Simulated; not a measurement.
# F2ErRb, PBE: a self-consistent calculation at fixed positions

Program: an electronic-structure code (development build), plane waves with its own PAW datasets. The cell is a known structure type with other elements put in, then strained and with its atoms displaced. It was generated, and needn't be a real material.

## Input

Lengths are in Å, energies in eV and positions fractional. Keys for the starting density, mixing and convergence are left out.

```yaml
crystal:
  lattice:
    - [3.41358, 0.008584, -0.013223]
    - [-1.699355, 2.937821, 0.026559]
    - [-1.729097, 1.019586, 6.34576]
  atoms:
    - { symbol: F, position: [0.21637, 0.799422, 0.649482] }
    - { symbol: F, position: [0.750887, 0.202237, 0.347294] }
    - { symbol: Er, position: [0.550461, 0.550724, 0.490558], spin: 3.0 }
    - { symbol: Rb, position: [0.988031, 0.00358, 0.989813] }
kpoints:
  mp_grid: { grid: [6, 6, 3], shift: [0.5, 0.0, 0.5] }
magnetization:
  spin_polarized: true
  magnetic_field: 8.93
scf:
  occupations: { method: methfessel_paxton, width: 0.0393 }
hamiltonian:
  pseudopotentials: { kind: paw }
  xc: pbe
basis:
  ecutwfc: 420
```

## Result

- Free energy: -16973.0115 eV per cell, -4243.2529 eV per atom (its zero depends on the PAW datasets)
- Energy extrapolated to zero smearing: -16973.0116 eV per cell
- Valence electrons: 45
- k-points at the start of the run: 54
- Spin: collinear
- Total spin moment of the cell: about 1.6 μB

Electrons near each atom are the smooth valence density's integral over a sphere (radii in Å: F 0.96, Er 1.40, Rb 1.40). The spheres may overlap, only waves up to 11 Å⁻¹ are summed, and the values aren't ionic charges. The spin moments are the program's own, from other spheres that don't overlap.

| Atom | Electrons | Spin moment, μB |
|---|---|---|
| F 1 | 6.80 | -0.01 |
| F 2 | 6.83 | -0.01 |
| Er 3 | 20.63 | 2.13 |
| Rb 4 | 7.59 | -0.09 |

Long-wave Fourier components of the smooth valence density, as its integral over the cell times exp(-iG·r), in electrons:

| h k l | d, Å | Re | Im |
|---|---|---|---|
| 0 0 1 | 6.332 | -20.0 | -0.78 |
| 0 0 2 | 3.166 | 15.8 | 2.27 |
| 1 0 0 | 2.924 | -8.67 | 4.91 |
| 1 -1 -1 | 2.917 | -8.29 | 1.20 |
| 0 1 0 | 2.901 | -6.54 | 4.42 |
| 1 0 -1 | 2.825 | 7.78 | -6.01 |
| 0 1 1 | 2.821 | 7.37 | -3.49 |
| 1 -1 0 | 2.803 | 8.20 | -0.64 |
| 1 -1 -2 | 2.519 | 22.6 | -1.03 |
| 1 0 1 | 2.511 | 22.8 | -2.03 |
| 0 1 -1 | 2.486 | 20.8 | -5.08 |
| 0 1 2 | 2.341 | -1.59 | 2.81 |
| 1 0 -2 | 2.334 | 0.19 | 5.64 |
| 1 -1 1 | 2.313 | -1.39 | 0.65 |

This state isn't known to be the ground state. An open f shell has many self-consistent states, and a run often ends in a higher one.
